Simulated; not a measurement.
# V5Gd, PBE +U: a self-consistent calculation at fixed positions

Program: an electronic-structure code (development build), plane waves with its own PAW datasets. The cell is a known structure type with other elements put in, at an estimated volume. It was generated, and needn't be a real material.

## Input

Lengths are in Å, energies in eV and positions fractional. Keys for the starting density, mixing and convergence are left out.

```yaml
crystal:
  lattice:
    - [2.57014983, 4.45162496, 0.0]
    - [-2.57014983, 4.45162496, 0.0]
    - [0.0, 0.0, 4.11493268]
  atoms:
    - { symbol: V, position: [0.5, 0.5, 0.5] }
    - { symbol: V, position: [0.5, 0.0, 0.5] }
    - { symbol: V, position: [0.0, 0.5, 0.5] }
    - { symbol: V, position: [0.3333, 0.3334, 0.0] }
    - { symbol: V, position: [0.6666, 0.6667, 0.0] }
    - { symbol: Gd, position: [0.0, 0.0, 0.0] }
kpoints:
  mp_grid: { grid: [4, 4, 5], shift: [0.0, 0.0, 0.5] }
magnetization:
  spin_polarized: true
scf:
  occupations: { method: methfessel_paxton, width: 0.0971 }
hamiltonian:
  pseudopotentials: { kind: paw }
  xc: pbe
  hubbard:
    projectors: atomic
    sites:
      - { species: Gd, l: f, u_eff: 2.09 }
      - { species: V, l: d, u_eff: 2.59 }
basis:
  ecutwfc: 420
```

## Result

- Free energy: -23877.5467 eV per cell, -3979.5911 eV per atom (its zero depends on the PAW datasets)
- Energy extrapolated to zero smearing: -23877.5465 eV per cell
- Valence electrons: 83
- k-points at the start of the run: 21
- Spin: collinear
- Total spin moment of the cell: about 6.3 μB

Electrons near each atom are the smooth valence density's integral over a sphere (radii in Å: V 1.40, Gd 1.40). The spheres may overlap, only waves up to 11 Å⁻¹ are summed, and the values aren't ionic charges. The spin moments are the program's own, from other spheres that don't overlap.

| Atom | Electrons | Spin moment, μB |
|---|---|---|
| V 1 | 12.59 | -1.75 |
| V 2 | 12.59 | -1.75 |
| V 3 | 12.59 | -1.75 |
| V 4 | 12.60 | 2.18 |
| V 5 | 12.60 | 2.18 |
| Gd 6 | 15.90 | 7.13 |

Long-wave Fourier components of the smooth valence density, as its integral over the cell times exp(-iG·r), in electrons:

| h k l | d, Å | Re | Im |
|---|---|---|---|
| 0 1 0 | 4.452 | -7.32 | 0.00 |
| 1 0 0 | 4.452 | -7.32 | 0.00 |
| 1 1 0 | 4.452 | -7.31 | 0.00 |
| 0 0 1 | 4.115 | 2.98 | 0.00 |
| 0 1 1 | 3.022 | 10.5 | 0.00 |
| 0 1 -1 | 3.022 | 10.5 | 0.00 |
| 1 0 1 | 3.022 | 10.5 | 0.00 |
| 1 0 -1 | 3.022 | 10.5 | 0.00 |
| 1 1 1 | 3.022 | 10.5 | 0.00 |
| 1 1 -1 | 3.022 | 10.5 | 0.00 |
| 1 -1 0 | 2.570 | 16.5 | 0.01 |
| 1 2 0 | 2.570 | 16.5 | 0.00 |
| 2 1 0 | 2.570 | 16.5 | 0.00 |
| 0 2 0 | 2.226 | 20.4 | 0.00 |

A later search on this cell and these settings reached a state 11 meV per atom lower, so the state above isn't the ground state.
